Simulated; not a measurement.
# CrF6K2Sc, r2SCAN: a self-consistent calculation at fixed positions

Program: an electronic-structure code (development build), plane waves with its own PAW datasets. The cell is a known structure type with other elements put in, at an estimated volume. It was generated, and needn't be a real material.

## Input

Lengths are in Å, energies in eV and positions fractional. Keys for the starting density, mixing and convergence are left out.

```yaml
crystal:
  lattice:
    - [0.0, 4.147173, 4.147173]
    - [4.147173, 0.0, 4.147173]
    - [4.147173, 4.147173, 0.0]
  atoms:
    - { symbol: Cr, position: [0.0, 0.0, 0.0] }
    - { symbol: F, position: [0.7707, 0.2293, 0.2293] }
    - { symbol: F, position: [0.2293, 0.7707, 0.2293] }
    - { symbol: F, position: [0.2293, 0.7707, 0.7707] }
    - { symbol: F, position: [0.7707, 0.2293, 0.7707] }
    - { symbol: F, position: [0.2293, 0.2293, 0.7707] }
    - { symbol: F, position: [0.7707, 0.7707, 0.2293] }
    - { symbol: K, position: [0.25, 0.25, 0.25] }
    - { symbol: K, position: [0.75, 0.75, 0.75] }
    - { symbol: Sc, position: [0.5, 0.5, 0.5] }
kpoints:
  mp_grid: { grid: [4, 4, 4], shift: [0.0, 0.0, 0.0] }
magnetization:
  spin_polarized: false
scf:
  occupations: { method: cold, width: 0.0449 }
  lower_state_search: "off"
hamiltonian:
  pseudopotentials: { kind: paw }
  xc: r2scan
basis:
  ecutwfc: 500
```

## Result

- Free energy: -13476.8918 eV per cell, -1347.6892 eV per atom (its zero depends on the PAW datasets)
- Energy extrapolated to zero smearing: -13476.8892 eV per cell
- Valence electrons: 85
- k-points at the start of the run: 8
- Spin: not polarised

Electrons near each atom are the smooth valence density's integral over a sphere (radii in Å: Cr 1.40, F 0.96, K 1.40, Sc 1.40). The spheres may overlap, only waves up to 11 Å⁻¹ are summed, and the values aren't ionic charges.

| Atom | Electrons |
|---|---|
| Cr 1 | 14.70 |
| F 2 | 6.77 |
| F 3 | 6.77 |
| F 4 | 6.77 |
| F 5 | 6.77 |
| F 6 | 6.77 |
| F 7 | 6.77 |
| K 8 | 7.83 |
| K 9 | 7.83 |
| Sc 10 | 9.57 |

Long-wave Fourier components of the smooth valence density, as its integral over the cell times exp(-iG·r), in electrons:

| h k l | d, Å | Re | Im |
|---|---|---|---|
| 0 0 1 | 4.789 | 8.28 | 0.00 |
| 0 1 0 | 4.789 | 8.28 | 0.00 |
| 1 0 0 | 4.789 | 8.28 | 0.00 |
| 1 1 1 | 4.789 | 8.28 | 0.00 |
| 0 1 1 | 4.147 | 19.1 | 0.00 |
| 1 0 1 | 4.147 | 19.1 | 0.00 |
| 1 1 0 | 4.147 | 19.1 | 0.00 |
| 0 1 -1 | 2.933 | 15.2 | 0.00 |
| 1 0 -1 | 2.933 | 15.2 | 0.00 |
| 1 1 2 | 2.933 | 15.2 | 0.00 |
| 1 2 1 | 2.933 | 15.2 | 0.00 |
| 1 -1 0 | 2.933 | 15.2 | 0.00 |
| 2 1 1 | 2.933 | 15.2 | 0.00 |
| 0 1 2 | 2.501 | 1.68 | 0.00 |

This state isn't known to be the ground state.
